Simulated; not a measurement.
# NRu, LDA with spin-orbit coupling: a self-consistent calculation at fixed positions

Program: an electronic-structure code (development build), plane waves with its own PAW datasets. The cell is a known structure type with other elements put in, then strained and with its atoms displaced. It was generated, and needn't be a real material.

## Input

Lengths are in Å, energies in eV and positions fractional. Keys for the starting density, mixing and convergence are left out.

```yaml
crystal:
  lattice:
    - [2.846908, 0.003468, 0.080858]
    - [0.003468, 2.852819, 0.033694]
    - [0.080858, 0.033694, 2.860179]
  atoms:
    - { symbol: "N", position: [0.497742, 0.502748, 0.511608] }
    - { symbol: Ru, position: [0.97979, 0.018557, 0.982859] }
kpoints:
  mp_grid: { grid: [6, 6, 6], shift: [0.0, 0.0, 0.5] }
magnetization:
  noncollinear: true
  spin_orbit: true
scf:
  occupations: { method: gaussian, width: 0.0894 }
hamiltonian:
  pseudopotentials: { kind: paw_fr }
  xc: lda
basis:
  ecutwfc: 420
```

## Result

- Free energy: -6130.7084 eV per cell, -3065.3542 eV per atom (its zero depends on the PAW datasets)
- Energy extrapolated to zero smearing: -6130.7034 eV per cell
- Valence electrons: 21
- k-points at the start of the run: 108
- Spin: spinor wavefunctions, with every site's spin moment under 0.01 μB

Electrons near each atom are the smooth valence density's integral over a sphere (radii in Å: N 1.02, Ru 1.40). The spheres may overlap, only waves up to 11 Å⁻¹ are summed, and the values aren't ionic charges.

| Atom | Electrons |
|---|---|
| N 1 | 4.48 |
| Ru 2 | 14.86 |

Long-wave Fourier components of the smooth valence density, as its integral over the cell times exp(-iG·r), in electrons:

| h k l | d, Å | Re | Im |
|---|---|---|---|
| 0 0 1 | 2.856 | 5.96 | 1.21 |
| 0 1 0 | 2.852 | 5.92 | -1.01 |
| 1 0 0 | 2.844 | 5.89 | 1.11 |
| 1 0 1 | 2.075 | 8.01 | 1.31 |
| 0 1 1 | 2.042 | 7.96 | -0.23 |
| 1 1 0 | 2.015 | 7.79 | 0.05 |
| 1 -1 0 | 2.012 | 7.59 | 1.47 |
| 0 1 -1 | 1.995 | 7.52 | -1.19 |
| 1 0 -1 | 1.960 | 7.43 | 0.27 |
| 1 1 1 | 1.692 | 2.81 | 0.59 |
| 1 -1 1 | 1.663 | 2.49 | 1.44 |
| 1 -1 -1 | 1.627 | 2.59 | 0.39 |
| 1 1 -1 | 1.604 | 2.54 | -0.44 |
| 0 0 2 | 1.428 | 3.48 | 0.46 |

This state isn't known to be the ground state.
